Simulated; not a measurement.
# Bi3PdO4Br4, LDA: a self-consistent calculation at fixed positions

Program: an electronic-structure code (development build), plane waves with its own PAW datasets. The cell is a crystal's, with a point defect. It was generated, and needn't be a real material.

## Input

Lengths are in Å, energies in eV and positions fractional. Keys for the starting density, mixing and convergence are left out.

```yaml
crystal:
  lattice:
    - [7.83243, 0.029085, 0.011509]
    - [0.014543, 3.859508, 0.011549]
    - [0.011905, 0.023894, 8.082552]
  atoms:
    - { symbol: Bi, position: [0.003897, 0.467464, 0.143869] }
    - { symbol: Pd, position: [0.484185, 0.480919, 0.13941] }
    - { symbol: Bi, position: [0.280094, 0.015867, 0.871954] }
    - { symbol: Bi, position: [0.741781, 0.99593, 0.825899] }
    - { symbol: O, position: [0.973051, 0.956762, 0.003351] }
    - { symbol: O, position: [0.50595, 0.998806, 0.999613] }
    - { symbol: O, position: [0.249461, 0.576085, 0.022015] }
    - { symbol: O, position: [0.751364, 0.510936, 0.979627] }
    - { symbol: Br, position: [0.010893, 0.487609, 0.666386] }
    - { symbol: Br, position: [0.461201, 0.528295, 0.644537] }
    - { symbol: Br, position: [0.260308, 0.989427, 0.389634] }
    - { symbol: Br, position: [0.771759, 0.988241, 0.353326] }
kpoints:
  mp_grid: { grid: [3, 5, 3], shift: [0.0, 0.0, 0.0] }
magnetization:
  spin_polarized: false
scf:
  occupations: { method: methfessel_paxton, width: 0.0194 }
  lower_state_search: "off"
hamiltonian:
  pseudopotentials: { kind: paw }
  xc: lda
basis:
  ecutwfc: 420
```

## Result

- Free energy: -56095.7617 eV per cell, -4674.6468 eV per atom (its zero depends on the PAW datasets)
- Energy extrapolated to zero smearing: -56095.7618 eV per cell
- Valence electrons: 115
- k-points at the start of the run: 23
- Spin: not polarised

Electrons near each atom are the smooth valence density's integral over a sphere (radii in Å: Bi 1.40, Pd 1.40, O 0.95, Br 1.40). The spheres may overlap, only waves up to 11 Å⁻¹ are summed, and the values aren't ionic charges.

| Atom | Electrons |
|---|---|
| Bi 1 | 12.70 |
| Pd 2 | 16.92 |
| Bi 3 | 12.87 |
| Bi 4 | 12.66 |
| O 5 | 5.61 |
| O 6 | 5.61 |
| O 7 | 5.67 |
| O 8 | 5.55 |
| Br 9 | 6.00 |
| Br 10 | 6.03 |
| Br 11 | 5.90 |
| Br 12 | 5.95 |

Long-wave Fourier components of the smooth valence density, as its integral over the cell times exp(-iG·r), in electrons:

| h k l | d, Å | Re | Im |
|---|---|---|---|
| 0 0 1 | 8.082 | 41.9 | -0.71 |
| 1 0 0 | 7.832 | -5.84 | -2.44 |
| 1 0 1 | 5.633 | -6.83 | -0.30 |
| 1 0 -1 | 5.616 | -1.23 | -1.16 |
| 0 0 2 | 4.041 | 5.37 | -4.90 |
| 2 0 0 | 3.916 | 3.65 | 9.21 |
| 0 1 0 | 3.859 | -3.09 | 0.69 |
| 1 0 2 | 3.596 | -4.11 | -2.90 |
| 1 0 -2 | 3.587 | 2.77 | -6.86 |
| 2 0 1 | 3.528 | 4.89 | -17.3 |
| 2 0 -1 | 3.520 | 4.33 | 22.8 |
| 0 1 1 | 3.491 | -5.51 | 20.5 |
| 0 1 -1 | 3.475 | -2.03 | -19.1 |
| 1 1 0 | 3.472 | 2.04 | 3.41 |

This state isn't known to be the ground state.
